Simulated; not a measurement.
# Mn2F4, r2SCAN +U: a self-consistent calculation at fixed positions

Program: an electronic-structure code (development build), plane waves with its own PAW datasets. The cell is strained, with displaced atoms. It was generated, and needn't be a real material.

## Input

Lengths are in Å, energies in eV and positions fractional. Keys for the starting density, mixing and convergence are left out.

```yaml
crystal:
  lattice:
    - [4.917687, 0.001771, 0.023569]
    - [0.001771, 4.851151, 0.093627]
    - [0.01601, 0.063599, 3.383782]
  atoms:
    - { symbol: Mn, position: [0.020713, 0.988515, 0.01072], spin: -4.5 }
    - { symbol: Mn, position: [0.507384, 0.505057, 0.499893], spin: 4.5 }
    - { symbol: F, position: [0.30437, 0.320187, 0.98116], spin: 0.0 }
    - { symbol: F, position: [0.175825, 0.836884, 0.495614], spin: 0.0 }
    - { symbol: F, position: [0.713868, 0.684329, 0.967136], spin: 0.0 }
    - { symbol: F, position: [0.792192, 0.207453, 0.490694], spin: 0.0 }
kpoints:
  mp_grid: { grid: [4, 4, 5], shift: [0.5, 0.5, 0.5] }
magnetization:
  spin_polarized: true
scf:
  occupations: { method: fermi_dirac }
hamiltonian:
  pseudopotentials: { kind: paw }
  xc: r2scan
  hubbard:
    projectors: all-electron-ortho-atomic
    sites: [{ species: Mn, l: d, u_eff: 2.12 }]
basis:
  ecutwfc: 500
```

## Result

- Free energy: -11051.9476 eV per cell, -1841.9913 eV per atom (its zero depends on the PAW datasets)
- Energy extrapolated to zero smearing: -11051.9476 eV per cell
- Valence electrons: 58
- k-points at the start of the run: 40
- Spin: collinear
- Total spin moment of the cell: about 0.0 μB

Electrons near each atom are the smooth valence density's integral over a sphere (radii in Å: Mn 1.40, F 0.96). The spheres may overlap, only waves up to 11 Å⁻¹ are summed, and the values aren't ionic charges. The spin moments are the program's own, from other spheres that don't overlap.

| Atom | Electrons | Spin moment, μB |
|---|---|---|
| Mn 1 | 14.12 | -4.07 |
| Mn 2 | 14.00 | 4.16 |
| F 3 | 6.76 | 0.02 |
| F 4 | 6.80 | -0.05 |
| F 5 | 6.76 | 0.02 |
| F 6 | 6.75 | 0.01 |

Long-wave Fourier components of the smooth valence density, as its integral over the cell times exp(-iG·r), in electrons:

| h k l | d, Å | Re | Im |
|---|---|---|---|
| 1 0 0 | 4.918 | 0.91 | -0.32 |
| 0 1 0 | 4.848 | -0.32 | 0.61 |
| 1 1 0 | 3.453 | 24.9 | -1.31 |
| 1 -1 0 | 3.452 | 25.3 | -4.89 |
| 0 0 1 | 3.382 | -0.18 | 0.65 |
| 0 1 1 | 2.825 | 10.7 | -0.56 |
| 1 0 1 | 2.799 | 12.6 | -3.29 |
| 1 0 -1 | 2.774 | 13.3 | -0.76 |
| 0 1 -1 | 2.725 | 11.6 | 2.46 |
| 2 0 0 | 2.459 | 2.69 | -3.72 |
| 1 1 1 | 2.458 | -16.9 | -1.13 |
| 1 -1 -1 | 2.441 | 16.0 | -1.69 |
| 0 2 0 | 2.424 | 5.31 | 2.74 |
| 1 -1 1 | 2.391 | 15.8 | 0.81 |

This state isn't known to be the ground state.
